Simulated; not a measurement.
# Pt2RuBPr, PBE: a self-consistent calculation at fixed positions

Program: an electronic-structure code (development build), plane waves with its own PAW datasets. The cell is a crystal's, with a point defect. It was generated, and needn't be a real material.

## Input

Lengths are in Å, energies in eV and positions fractional. Keys for the starting density, mixing and convergence are left out.

```yaml
crystal:
  lattice:
    - [3.909509, 0.059271, -0.085613]
    - [0.059271, 3.809281, 0.087493]
    - [-0.108458, 0.110839, 4.897141]
  atoms:
    - { symbol: Pt, position: [0.001407, 0.507583, 0.500087] }
    - { symbol: Ru, position: [0.49145, 0.99793, 0.498309] }
    - { symbol: B, position: [0.503647, 0.491331, 0.649535] }
    - { symbol: Pr, position: [0.995286, 0.003196, 0.988756] }
    - { symbol: Pt, position: [0.503306, 0.496347, 0.108593] }
kpoints:
  mp_grid: { grid: [5, 5, 4], shift: [0.5, 0.5, 0.0] }
magnetization:
  spin_polarized: false
scf:
  occupations: { method: fermi_dirac }
  lower_state_search: "off"
hamiltonian:
  pseudopotentials: { kind: paw }
  xc: pbe
basis:
  ecutwfc: 420
```

## Result

- Free energy: -38017.3623 eV per cell, -7603.4725 eV per atom (its zero depends on the PAW datasets)
- Energy extrapolated to zero smearing: -38017.2170 eV per cell
- Valence electrons: 68
- k-points at the start of the run: 51
- Spin: not polarised

Electrons near each atom are the smooth valence density's integral over a sphere (radii in Å: Pt 1.40, Ru 1.40, B 1.15, Pr 1.40). The spheres may overlap, only waves up to 11 Å⁻¹ are summed, and the values aren't ionic charges.

| Atom | Electrons |
|---|---|
| Pt 1 | 17.44 |
| Ru 2 | 15.62 |
| B 3 | 3.47 |
| Pr 4 | 10.67 |
| Pt 5 | 17.35 |

Long-wave Fourier components of the smooth valence density, as its integral over the cell times exp(-iG·r), in electrons:

| h k l | d, Å | Re | Im |
|---|---|---|---|
| 0 0 1 | 4.890 | -8.55 | -6.91 |
| 1 0 0 | 3.905 | -5.98 | -0.20 |
| 0 1 0 | 3.805 | -8.72 | 0.21 |
| 1 0 -1 | 3.121 | -3.35 | -5.40 |
| 0 1 1 | 3.073 | -0.96 | 5.16 |
| 1 0 1 | 2.986 | -3.19 | 7.08 |
| 0 1 -1 | 2.937 | -0.93 | -6.74 |
| 1 1 0 | 2.770 | -2.77 | 0.09 |
| 1 -1 0 | 2.682 | -2.84 | -1.01 |
| 0 0 2 | 2.445 | 21.7 | -8.75 |
| 1 -1 -1 | 2.418 | 26.2 | 4.87 |
| 1 1 1 | 2.412 | 25.9 | -4.23 |
| 1 1 -1 | 2.408 | 25.9 | 4.33 |
| 1 -1 1 | 2.291 | 23.8 | -3.53 |

This state isn't known to be the ground state.
